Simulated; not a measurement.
# YN, a composed functional: a self-consistent calculation at fixed positions

Program: an electronic-structure code (development build), plane waves with its own PAW datasets. The cell is a known structure type with other elements put in, then strained and with its atoms displaced. It was generated, and needn't be a real material.

## Input

Lengths are in Å, energies in eV and positions fractional. Keys for the starting density, mixing and convergence are left out.

```yaml
crystal:
  lattice:
    - [0.04934, 2.361473, 2.339176]
    - [2.424842, 0.018181, 2.370335]
    - [2.409634, 2.377424, 0.033388]
  atoms:
    - { symbol: "Y", position: [0.024378, 0.996798, 0.996016] }
    - { symbol: "N", position: [0.488906, 0.500023, 0.500555] }
kpoints:
  mp_grid: { grid: [7, 7, 7], shift: [0.0, 0.5, 0.0] }
magnetization:
  spin_polarized: false
scf:
  occupations: { method: gaussian, width: 0.1007 }
  lower_state_search: "off"
hamiltonian:
  pseudopotentials: { kind: paw }
  xc: { exchange: r2scan, correlation: pbesol }
basis:
  ecutwfc: 500
```

## Result

- Free energy: -4256.4394 eV per cell, -2128.2197 eV per atom (its zero depends on the PAW datasets)
- Energy extrapolated to zero smearing: -4256.4394 eV per cell
- Valence electrons: 16
- k-points at the start of the run: 172
- Spin: not polarised

Electrons near each atom are the smooth valence density's integral over a sphere (radii in Å: Y 1.40, N 1.02). The spheres may overlap, only waves up to 11 Å⁻¹ are summed, and the values aren't ionic charges.

| Atom | Electrons |
|---|---|
| Y 1 | 9.22 |
| N 2 | 5.02 |

Long-wave Fourier components of the smooth valence density, as its integral over the cell times exp(-iG·r), in electrons:

| h k l | d, Å | Re | Im |
|---|---|---|---|
| 1 1 1 | 2.767 | 1.46 | -0.75 |
| 0 1 0 | 2.740 | 1.46 | 0.10 |
| 0 0 1 | 2.716 | 1.44 | 0.13 |
| 1 0 0 | 2.692 | 1.37 | -0.95 |
| 0 1 1 | 2.392 | 6.81 | 0.17 |
| 1 0 1 | 2.360 | 6.63 | -0.29 |
| 1 1 0 | 2.337 | 6.53 | -0.29 |
| 1 2 1 | 1.695 | 3.28 | -0.07 |
| 1 1 2 | 1.692 | 3.27 | -0.06 |
| 1 -1 0 | 1.668 | 3.11 | -0.21 |
| 2 1 1 | 1.661 | 3.03 | -0.27 |
| 0 1 -1 | 1.660 | 3.09 | 0.00 |
| 1 0 -1 | 1.649 | 3.00 | -0.21 |
| 1 2 2 | 1.454 | 0.23 | -0.11 |

This state isn't known to be the ground state.
